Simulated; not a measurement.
# Zr2Mg4, r2SCAN: a self-consistent calculation at fixed positions

Program: an electronic-structure code (development build), plane waves with its own PAW datasets. The cell is a known structure type with other elements put in, at an estimated volume. It was generated, and needn't be a real material.

## Input

Lengths are in Å, energies in eV and positions fractional. Keys for the starting density, mixing and convergence are left out.

```yaml
crystal:
  lattice:
    - [0.0, 3.621394, 3.621394]
    - [3.621394, 0.0, 3.621394]
    - [3.621394, 3.621394, 0.0]
  atoms:
    - { symbol: Zr, position: [0.0, 0.0, 0.0] }
    - { symbol: Zr, position: [0.25, 0.25, 0.25] }
    - { symbol: Mg, position: [0.625, 0.625, 0.625] }
    - { symbol: Mg, position: [0.125, 0.625, 0.625] }
    - { symbol: Mg, position: [0.625, 0.625, 0.125] }
    - { symbol: Mg, position: [0.625, 0.125, 0.625] }
kpoints:
  mp_grid: { grid: [4, 4, 4], shift: [0.0, 0.0, 0.0] }
magnetization:
  spin_polarized: false
scf:
  occupations: { method: fermi_dirac }
  lower_state_search: "off"
hamiltonian:
  pseudopotentials: { kind: paw }
  xc: r2scan
basis:
  ecutwfc: 500
```

## Result

- Free energy: -16091.4979 eV per cell, -2681.9163 eV per atom (its zero depends on the PAW datasets)
- Energy extrapolated to zero smearing: -16091.3936 eV per cell
- Valence electrons: 64
- k-points at the start of the run: 8
- Spin: not polarised

Electrons near each atom are the smooth valence density's integral over a sphere (radii in Å: Zr 1.40, Mg 1.40). The spheres may overlap, only waves up to 11 Å⁻¹ are summed, and the values aren't ionic charges.

| Atom | Electrons |
|---|---|
| Zr 1 | 10.22 |
| Zr 2 | 10.22 |
| Mg 3 | 9.61 |
| Mg 4 | 9.61 |
| Mg 5 | 9.61 |
| Mg 6 | 9.61 |

Long-wave Fourier components of the smooth valence density, as its integral over the cell times exp(-iG·r), in electrons:

| h k l | d, Å | Re | Im |
|---|---|---|---|
| 0 0 1 | 4.182 | -3.41 | 3.41 |
| 0 1 0 | 4.182 | -3.41 | 3.41 |
| 1 0 0 | 4.182 | -3.41 | 3.41 |
| 1 1 1 | 4.182 | -3.41 | -3.41 |
| 1 2 1 | 2.561 | 9.50 | 0.00 |
| 2 1 1 | 2.561 | 9.50 | 0.00 |
| 0 1 -1 | 2.561 | 9.50 | 0.00 |
| 1 0 -1 | 2.561 | 9.50 | 0.00 |
| 1 1 2 | 2.561 | 9.50 | 0.00 |
| 1 -1 0 | 2.561 | 9.50 | 0.00 |
| 0 1 2 | 2.184 | 12.3 | 12.3 |
| 0 2 1 | 2.184 | 12.3 | 12.3 |
| 1 0 2 | 2.184 | 12.3 | 12.3 |
| 1 1 -1 | 2.184 | 12.3 | -12.3 |

This state isn't known to be the ground state.
